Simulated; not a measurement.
# RuTi, PBE: a self-consistent calculation at fixed positions

Program: an electronic-structure code (development build), plane waves with its own PAW datasets. The cell is a known structure type with other elements put in, then strained and with its atoms displaced. It was generated, and needn't be a real material.

## Input

Lengths are in Å, energies in eV and positions fractional. Keys for the starting density, mixing and convergence are left out.

```yaml
crystal:
  lattice:
    - [3.051153, -0.01057, 0.012075]
    - [-0.01057, 3.024501, 0.04843]
    - [0.012075, 0.04843, 3.042064]
  atoms:
    - { symbol: Ru, position: [0.507477, 0.530357, 0.564161] }
    - { symbol: Ti, position: [0.994705, 0.010184, 0.98493] }
kpoints:
  mp_grid: { grid: [6, 6, 6], shift: [0.5, 0.0, 0.0] }
magnetization:
  spin_polarized: false
scf:
  occupations: { method: fermi_dirac }
  lower_state_search: "off"
hamiltonian:
  pseudopotentials: { kind: paw }
  xc: pbe
basis:
  ecutwfc: 420
```

## Result

- Free energy: -8379.6051 eV per cell, -4189.8025 eV per atom (its zero depends on the PAW datasets)
- Energy extrapolated to zero smearing: -8379.5944 eV per cell
- Valence electrons: 28
- k-points at the start of the run: 108
- Spin: not polarised

Electrons near each atom are the smooth valence density's integral over a sphere (radii in Å: Ru 1.40, Ti 1.40). The spheres may overlap, only waves up to 11 Å⁻¹ are summed, and the values aren't ionic charges.

| Atom | Electrons |
|---|---|
| Ru 1 | 15.45 |
| Ti 2 | 11.41 |

Long-wave Fourier components of the smooth valence density, as its integral over the cell times exp(-iG·r), in electrons:

| h k l | d, Å | Re | Im |
|---|---|---|---|
| 1 0 0 | 3.051 | -2.41 | 0.71 |
| 0 0 1 | 3.041 | -1.64 | 4.59 |
| 0 1 0 | 3.023 | -2.24 | 1.39 |
| 0 1 1 | 2.179 | 10.8 | -3.52 |
| 1 0 1 | 2.163 | 11.1 | -2.16 |
| 1 -1 0 | 2.155 | 11.6 | 1.43 |
| 1 0 -1 | 2.145 | 11.2 | 1.92 |
| 1 1 0 | 2.140 | 11.4 | -1.66 |
| 0 1 -1 | 2.111 | 11.2 | 0.52 |
| 1 1 1 | 1.774 | 0.37 | 2.98 |
| 1 -1 -1 | 1.773 | 0.14 | -2.35 |
| 1 -1 1 | 1.744 | -0.40 | 1.87 |
| 1 1 -1 | 1.727 | -0.41 | -1.19 |
| 2 0 0 | 1.526 | 6.23 | -0.10 |

This state isn't known to be the ground state.
